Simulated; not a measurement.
# O6Cr2, CAM-B3LYP: a self-consistent calculation at fixed positions

Program: an electronic-structure code (development build), plane waves with its own PAW datasets. The cell matches entry 1535017 of the Crystallography Open Database, at 1.000 times its volume per atom.

## Input

Lengths are in Å, energies in eV and positions fractional. Keys for the starting density, mixing and convergence are left out.

```yaml
crystal:
  lattice:
    - [2.3945, 4.2785, 0.0]
    - [2.3945, -4.2785, 0.0]
    - [0.0, 0.0, -5.743]
  atoms:
    - { symbol: O, position: [0.142, 0.458, 0.75] }
    - { symbol: O, position: [0.458, 0.142, 0.25] }
    - { symbol: Cr, position: [0.9, 0.1, 0.75] }
    - { symbol: Cr, position: [0.1, 0.9, 0.25] }
    - { symbol: O, position: [0.883, 0.883, 0.0] }
    - { symbol: O, position: [0.883, 0.883, 0.5] }
    - { symbol: O, position: [0.658, 0.208, 0.75] }
    - { symbol: O, position: [0.208, 0.658, 0.25] }
kpoints:
  mp_grid: { grid: [3, 3, 2], shift: [0, 0, 0] }
magnetization:
  spin_polarized: false
scf:
  occupations: { method: gaussian, width: 0.0581 }
hamiltonian:
  pseudopotentials: { kind: paw }
  xc: cam_b3lyp
basis:
  ecutwfc: 420
```

## Result

The hybrid ran on the mesh above. Its free energy and density were then corrected to a 4×4×3 mesh, by adding the change that a BLYP run showed between the two meshes.

- Free energy: -10173.4646 eV per cell, -1271.6831 eV per atom (its zero depends on the PAW datasets)
- Valence electrons: 64
- k-points at the start of the run: 8
- Spin: not polarised

Electrons near each atom are the smooth valence density's integral over a sphere (radii in Å: O 0.95, Cr 1.40). The spheres may overlap, only waves up to 11 Å⁻¹ are summed, and the values aren't ionic charges.

| Atom | Electrons |
|---|---|
| O 1 | 5.77 |
| O 2 | 5.77 |
| Cr 3 | 16.98 |
| Cr 4 | 16.98 |
| O 5 | 5.78 |
| O 6 | 5.78 |
| O 7 | 5.76 |
| O 8 | 5.76 |

Long-wave Fourier components of the smooth valence density, as its integral over the cell times exp(-iG·r), in electrons:

| h k l | d, Å | Re | Im |
|---|---|---|---|
| 1 -1 0 | 4.279 | 3.14 | 0.00 |
| 0 1 0 | 4.179 | 21.8 | 0.99 |
| 1 0 0 | 4.179 | 21.8 | 0.99 |
| 1 -1 1 | 3.431 | -24.4 | 0.00 |
| 1 -1 -1 | 3.431 | 24.4 | 0.00 |
| 0 1 1 | 3.379 | 17.5 | -3.74 |
| 0 1 -1 | 3.379 | -17.5 | 3.74 |
| 1 0 1 | 3.379 | -17.5 | 3.74 |
| 1 0 -1 | 3.379 | 17.5 | -3.74 |
| 0 0 2 | 2.872 | -26.1 | 0.00 |
| 1 -2 0 | 2.451 | 5.98 | -13.5 |
| 2 -1 0 | 2.451 | 5.98 | 13.5 |
| 1 1 0 | 2.394 | 15.1 | 17.2 |
| 1 -1 2 | 2.384 | 12.8 | 0.00 |

This state isn't known to be the ground state.
